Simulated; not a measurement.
# Bi7, PBE: a self-consistent calculation at fixed positions

Program: an electronic-structure code (development build), plane waves with its own PAW datasets. The cell is a crystal's, with a point defect. It was generated, and needn't be a real material.

## Input

Lengths are in Å, energies in eV and positions fractional. Keys for the starting density, mixing and convergence are left out.

```yaml
crystal:
  lattice:
    - [6.734786, 3.779695, 0.005569]
    - [-4.588322, 2.684758, -3.941726]
    - [-0.07052, 5.167323, 3.888555]
  atoms:
    - { symbol: Bi, position: [0.294804, 0.3909, 0.108219] }
    - { symbol: Bi, position: [0.221371, 0.851972, 0.622006] }
    - { symbol: Bi, position: [0.770422, 0.097895, 0.841738] }
    - { symbol: Bi, position: [0.23463, 0.356409, 0.711388] }
    - { symbol: Bi, position: [0.217345, 0.80776, 0.118258] }
    - { symbol: Bi, position: [0.692636, 0.099034, 0.373236] }
    - { symbol: Bi, position: [0.73758, 0.560695, 0.939771] }
kpoints:
  mp_grid: { grid: [3, 3, 3], shift: [0.0, 0.5, 0.0] }
magnetization:
  spin_polarized: false
scf:
  occupations: { method: fermi_dirac }
  lower_state_search: "off"
hamiltonian:
  pseudopotentials: { kind: paw }
  xc: pbe
basis:
  ecutwfc: 420
```

## Result

- Free energy: -86774.0083 eV per cell, -12396.2869 eV per atom (its zero depends on the PAW datasets)
- Energy extrapolated to zero smearing: -86773.9342 eV per cell
- Valence electrons: 105
- k-points at the start of the run: 14
- Spin: not polarised

Electrons near each atom are the smooth valence density's integral over a sphere (radii in Å: Bi 1.40). The spheres may overlap, only waves up to 11 Å⁻¹ are summed, and the values aren't ionic charges.

| Atom | Electrons |
|---|---|
| Bi 1 | 12.92 |
| Bi 2 | 12.79 |
| Bi 3 | 12.77 |
| Bi 4 | 12.84 |
| Bi 5 | 12.74 |
| Bi 6 | 12.71 |
| Bi 7 | 12.78 |

Long-wave Fourier components of the smooth valence density, as its integral over the cell times exp(-iG·r), in electrons:

| h k l | d, Å | Re | Im |
|---|---|---|---|
| 1 0 0 | 6.447 | -1.29 | -12.7 |
| 0 1 0 | 5.976 | 3.21 | -5.86 |
| 0 0 1 | 5.907 | 16.4 | 10.5 |
| 1 -1 0 | 5.794 | -10.3 | 6.54 |
| 1 0 1 | 5.646 | -1.46 | 10.7 |
| 1 -1 1 | 4.675 | 9.92 | 3.48 |
| 0 1 1 | 4.564 | -13.6 | 0.77 |
| 0 1 -1 | 3.913 | -19.7 | 4.17 |
| 1 -1 -1 | 3.749 | 12.2 | -9.36 |
| 1 1 1 | 3.701 | 5.46 | -6.73 |
| 1 0 -1 | 3.675 | 1.63 | -2.77 |
| 2 -1 1 | 3.668 | 1.48 | 6.01 |
| 1 1 0 | 3.668 | 12.2 | 15.2 |
| 2 -1 0 | 3.542 | -6.99 | -10.7 |

This state isn't known to be the ground state.
